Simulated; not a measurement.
# Pd3CuHf2, r2SCAN0: a self-consistent calculation at fixed positions

Program: an electronic-structure code (development build), plane waves with its own PAW datasets. The cell is a known structure type with other elements put in, at an estimated volume. It was generated, and needn't be a real material.

## Input

Lengths are in Å, energies in eV and positions fractional. Keys for the starting density, mixing and convergence are left out.

```yaml
crystal:
  lattice:
    - [3.52002661, 0.0, 0.0]
    - [0.0, 3.52002661, 0.0]
    - [0.0, 0.0, 7.71459929]
  atoms:
    - { symbol: Pd, position: [0.5, 0.5, 0.0], spin: 1.0 }
    - { symbol: Cu, position: [0.0, 0.0, 0.0], spin: 1.0 }
    - { symbol: Hf, position: [0.0, 0.5, 0.734] }
    - { symbol: Hf, position: [0.5, 0.0, 0.266] }
    - { symbol: Pd, position: [0.0, 0.5, 0.382], spin: 1.0 }
    - { symbol: Pd, position: [0.5, 0.0, 0.618], spin: 1.0 }
kpoints:
  mp_grid: { grid: [3, 3, 1], shift: [0, 0, 0] }
magnetization:
  spin_polarized: true
scf:
  occupations: { method: fermi_dirac }
hamiltonian:
  pseudopotentials: { kind: paw }
  xc: r2scan0
basis:
  ecutwfc: 500
```

## Result

The hybrid ran on the mesh above. Its free energy and density were then corrected to a 5×5×3 mesh, by adding the change that an r2SCAN run showed between the two meshes.

- Free energy: -59042.3153 eV per cell, -9840.3859 eV per atom (its zero depends on the PAW datasets)
- Valence electrons: 125
- k-points at the start of the run: 3
- Spin: collinear
- Total spin moment of the cell: about 0.1 μB

Electrons near each atom are the smooth valence density's integral over a sphere (radii in Å: Pd 1.40, Cu 1.40, Hf 1.40). The spheres may overlap, only waves up to 11 Å⁻¹ are summed, and the values aren't ionic charges. The spin moments are the program's own, from other spheres that don't overlap.

| Atom | Electrons | Spin moment, μB |
|---|---|---|
| Pd 1 | 17.73 | 0.00 |
| Cu 2 | 18.97 | 0.00 |
| Hf 3 | 24.07 | 0.01 |
| Hf 4 | 24.07 | 0.01 |
| Pd 5 | 17.65 | 0.01 |
| Pd 6 | 17.65 | 0.01 |

Long-wave Fourier components of the smooth valence density, as its integral over the cell times exp(-iG·r), in electrons:

| h k l | d, Å | Re | Im |
|---|---|---|---|
| 0 0 1 | 7.715 | 5.28 | 0.00 |
| 0 0 2 | 3.857 | -6.81 | 0.00 |
| 0 1 0 | 3.520 | 2.51 | 0.00 |
| 1 0 0 | 3.520 | 2.51 | 0.00 |
| 0 1 1 | 3.202 | 2.74 | -19.3 |
| 0 1 -1 | 3.202 | 2.74 | 19.3 |
| 1 0 1 | 3.202 | 2.74 | 19.3 |
| 1 0 -1 | 3.202 | 2.74 | -19.3 |
| 0 1 2 | 2.600 | 3.35 | -14.2 |
| 0 1 -2 | 2.600 | 3.35 | 14.2 |
| 1 0 2 | 2.600 | 3.35 | 14.2 |
| 1 0 -2 | 2.600 | 3.35 | -14.2 |
| 0 0 3 | 2.571 | 45.4 | 0.00 |
| 1 1 0 | 2.489 | -26.7 | 0.00 |

This state isn't known to be the ground state.
